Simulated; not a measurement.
# Ni4Si4Nb4, PBE: a self-consistent calculation at fixed positions

Program: an electronic-structure code (development build), plane waves with its own PAW datasets. The cell is a known structure type with other elements put in, then strained and with its atoms displaced. It was generated, and needn't be a real material.

## Input

Lengths are in Å, energies in eV and positions fractional. Keys for the starting density, mixing and convergence are left out.

```yaml
crystal:
  lattice:
    - [6.449535, -0.109852, 0.031649]
    - [-0.064488, 3.608648, -0.027411]
    - [0.036151, -0.053336, 6.993365]
  atoms:
    - { symbol: Ni, position: [0.140312, 0.251835, 0.566318] }
    - { symbol: Ni, position: [0.353623, 0.748009, 0.063667] }
    - { symbol: Ni, position: [0.650806, 0.258299, 0.941388] }
    - { symbol: Ni, position: [0.866197, 0.762631, 0.441849] }
    - { symbol: Si, position: [0.769578, 0.244256, 0.627578] }
    - { symbol: Si, position: [0.733984, 0.74597, 0.133103] }
    - { symbol: Si, position: [0.268405, 0.244239, 0.871009] }
    - { symbol: Si, position: [0.224148, 0.74957, 0.375872] }
    - { symbol: Nb, position: [0.015061, 0.245639, 0.16711] }
    - { symbol: Nb, position: [0.469503, 0.771802, 0.676463] }
    - { symbol: Nb, position: [0.531867, 0.238043, 0.323415] }
    - { symbol: Nb, position: [0.971843, 0.745596, 0.826711] }
kpoints:
  mp_grid: { grid: [3, 5, 3], shift: [0.5, 0.5, 0.0] }
magnetization:
  spin_polarized: false
scf:
  occupations: { method: fermi_dirac }
  lower_state_search: "off"
hamiltonian:
  pseudopotentials: { kind: paw }
  xc: pbe
basis:
  ecutwfc: 420
```

## Result

- Free energy: -44119.5371 eV per cell, -3676.6281 eV per atom (its zero depends on the PAW datasets)
- Energy extrapolated to zero smearing: -44119.4048 eV per cell
- Valence electrons: 140
- k-points at the start of the run: 23
- Spin: not polarised

Electrons near each atom are the smooth valence density's integral over a sphere (radii in Å: Ni 1.38, Si 1.40, Nb 1.40). The spheres may overlap, only waves up to 11 Å⁻¹ are summed, and the values aren't ionic charges.

| Atom | Electrons |
|---|---|
| Ni 1 | 18.19 |
| Ni 2 | 18.09 |
| Ni 3 | 18.15 |
| Ni 4 | 18.21 |
| Si 5 | 4.04 |
| Si 6 | 4.12 |
| Si 7 | 4.04 |
| Si 8 | 3.98 |
| Nb 9 | 11.45 |
| Nb 10 | 11.41 |
| Nb 11 | 11.40 |
| Nb 12 | 11.45 |

Long-wave Fourier components of the smooth valence density, as its integral over the cell times exp(-iG·r), in electrons:

| h k l | d, Å | Re | Im |
|---|---|---|---|
| 0 0 1 | 6.992 | 0.75 | 0.51 |
| 1 0 0 | 6.446 | 2.32 | 0.86 |
| 1 0 1 | 4.763 | -18.8 | 1.55 |
| 1 0 -1 | 4.717 | -20.5 | 0.14 |
| 0 1 0 | 3.607 | 1.88 | -0.08 |
| 0 0 2 | 3.496 | 23.3 | -2.08 |
| 0 1 -1 | 3.225 | -1.77 | -0.16 |
| 2 0 0 | 3.223 | 9.87 | 1.41 |
| 1 -1 0 | 3.195 | -2.48 | 0.23 |
| 0 1 1 | 3.186 | -3.06 | -1.17 |
| 1 1 0 | 3.102 | 1.77 | 0.43 |
| 1 0 2 | 3.086 | -27.4 | 0.54 |
| 1 0 -2 | 3.061 | 31.0 | 0.69 |
| 2 0 1 | 2.938 | 8.55 | -0.56 |

This state isn't known to be the ground state.
